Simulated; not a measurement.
# O8Re2Bi2, PBE: a self-consistent calculation at fixed positions

Program: an electronic-structure code (development build), plane waves with its own PAW datasets. The cell is strained, with displaced atoms. It was generated, and needn't be a real material.

## Input

Lengths are in Å, energies in eV and positions fractional. Keys for the starting density, mixing and convergence are left out.

```yaml
crystal:
  lattice:
    - [3.753288, -0.01925, -0.051712]
    - [1.914036, -7.35005, 0.040881]
    - [0.074543, 0.049527, -5.772703]
  atoms:
    - { symbol: O, position: [0.172367, 0.626105, 0.519888] }
    - { symbol: O, position: [0.816241, 0.399325, 0.004715] }
    - { symbol: O, position: [0.789263, 0.384777, 0.486405] }
    - { symbol: O, position: [0.176057, 0.620328, 0.004723] }
    - { symbol: Re, position: [0.11621, 0.814537, 0.733613] }
    - { symbol: Re, position: [0.932313, 0.170478, 0.271253] }
    - { symbol: Bi, position: [0.34806, 0.374945, 0.73729] }
    - { symbol: Bi, position: [0.675306, 0.623419, 0.243731] }
    - { symbol: O, position: [0.566181, 0.824639, 0.73981] }
    - { symbol: O, position: [0.390943, 0.197768, 0.268373] }
    - { symbol: O, position: [0.991804, 0.984572, 0.019281] }
    - { symbol: O, position: [0.982889, 0.012589, 0.495261] }
kpoints:
  mp_grid: { grid: [5, 3, 3], shift: [0.5, 0.5, 0.5] }
magnetization:
  spin_polarized: false
scf:
  occupations: { method: fermi_dirac }
  lower_state_search: "off"
hamiltonian:
  pseudopotentials: { kind: paw }
  xc: pbe
basis:
  ecutwfc: 420
```

## Result

- Free energy: -51063.6617 eV per cell, -4255.3051 eV per atom (its zero depends on the PAW datasets)
- Energy extrapolated to zero smearing: -51063.5725 eV per cell
- Valence electrons: 108
- k-points at the start of the run: 23
- Spin: not polarised

Electrons near each atom are the smooth valence density's integral over a sphere (radii in Å: O 0.95, Re 1.40, Bi 1.40). The spheres may overlap, only waves up to 11 Å⁻¹ are summed, and the values aren't ionic charges.

| Atom | Electrons |
|---|---|
| O 1 | 5.81 |
| O 2 | 5.68 |
| O 3 | 5.78 |
| O 4 | 5.68 |
| Re 5 | 14.73 |
| Re 6 | 14.79 |
| Bi 7 | 12.69 |
| Bi 8 | 12.76 |
| O 9 | 5.89 |
| O 10 | 5.85 |
| O 11 | 5.66 |
| O 12 | 5.83 |

Long-wave Fourier components of the smooth valence density, as its integral over the cell times exp(-iG·r), in electrons:

| h k l | d, Å | Re | Im |
|---|---|---|---|
| 0 1 0 | 7.339 | -8.23 | 1.08 |
| 0 0 1 | 5.770 | -4.24 | -0.92 |
| 0 1 -1 | 4.576 | 13.2 | 3.42 |
| 0 1 1 | 4.497 | -16.5 | 1.78 |
| 0 2 0 | 3.670 | -6.42 | -0.19 |
| 1 1 0 | 3.644 | 20.0 | -0.85 |
| 1 0 0 | 3.626 | 15.5 | -1.58 |
| 0 2 -1 | 3.122 | 37.7 | 2.14 |
| 1 0 1 | 3.113 | 19.0 | -3.02 |
| 1 1 1 | 3.112 | -21.9 | 1.07 |
| 0 2 1 | 3.072 | -31.2 | -0.42 |
| 1 1 -1 | 3.052 | 17.2 | -2.08 |
| 1 0 -1 | 3.029 | -18.6 | 4.02 |
| 1 2 0 | 2.993 | 7.25 | 0.46 |

This state isn't known to be the ground state.
